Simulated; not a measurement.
# N2Cu2I2, r2SCAN0: a self-consistent calculation at fixed positions

Program: an electronic-structure code (development build), plane waves with its own PAW datasets. The cell is a known structure type with other elements put in, at an estimated volume. It was generated, and needn't be a real material.

## Input

Lengths are in Å, energies in eV and positions fractional. Keys for the starting density, mixing and convergence are left out.

```yaml
crystal:
  lattice:
    - [3.905733, 0.0, 0.0]
    - [0.0, 3.483545, 0.0]
    - [0.0, 0.0, 8.874865]
  atoms:
    - { symbol: "N", position: [0.0, 0.0, 0.97], spin: 0.0 }
    - { symbol: "N", position: [0.5, 0.5, 0.03], spin: 0.0 }
    - { symbol: Cu, position: [0.0, 0.5, 0.08], spin: 1.0 }
    - { symbol: Cu, position: [0.5, 0.0, 0.92], spin: -1.0 }
    - { symbol: I, position: [0.0, 0.0, 0.315], spin: 0.0 }
    - { symbol: I, position: [0.5, 0.5, 0.685], spin: 0.0 }
kpoints:
  mp_grid: { grid: [3, 3, 1], shift: [0, 0, 0] }
magnetization:
  spin_polarized: true
scf:
  occupations: { method: fermi_dirac }
hamiltonian:
  pseudopotentials: { kind: paw }
  xc: r2scan0
basis:
  ecutwfc: 500
```

## Result

The hybrid ran on the mesh above. Its free energy and density were then corrected to a 5×5×2 mesh, by adding the change that an r2SCAN run showed between the two meshes.

- Free energy: -29076.8915 eV per cell, -4846.1486 eV per atom (its zero depends on the PAW datasets)
- Valence electrons: 82
- k-points at the start of the run: 4
- Spin: collinear
- Total spin moment of the cell: about 1.9 μB

Electrons near each atom are the smooth valence density's integral over a sphere (radii in Å: N 1.02, Cu 1.40, I 1.40). The spheres may overlap, only waves up to 11 Å⁻¹ are summed, and the values aren't ionic charges. The spin moments are the program's own, from other spheres that don't overlap.

| Atom | Electrons | Spin moment, μB |
|---|---|---|
| N 1 | 4.63 | 0.70 |
| N 2 | 4.64 | 0.77 |
| Cu 3 | 19.06 | 0.33 |
| Cu 4 | 19.07 | 0.12 |
| I 5 | 15.04 | 0.09 |
| I 6 | 15.04 | 0.08 |

Long-wave Fourier components of the smooth valence density, as its integral over the cell times exp(-iG·r), in electrons:

| h k l | d, Å | Re | Im |
|---|---|---|---|
| 0 0 1 | 8.875 | 28.8 | 0.00 |
| 0 0 2 | 4.437 | 7.53 | 0.00 |
| 1 0 1 | 3.575 | -0.01 | -34.5 |
| 1 0 -1 | 3.575 | -0.01 | 34.5 |
| 0 1 1 | 3.243 | 0.01 | -4.12 |
| 0 1 -1 | 3.243 | 0.01 | 4.12 |
| 0 0 3 | 2.958 | 26.1 | 0.00 |
| 1 0 2 | 2.932 | -0.01 | -7.57 |
| 1 0 -2 | 2.932 | -0.01 | 7.57 |
| 0 1 2 | 2.740 | 0.01 | 39.4 |
| 0 1 -2 | 2.740 | 0.01 | -39.4 |
| 1 1 0 | 2.600 | -3.65 | 0.00 |
| 1 -1 0 | 2.600 | -3.65 | 0.00 |
| 1 1 1 | 2.495 | -24.4 | 0.00 |

This state isn't known to be the ground state.
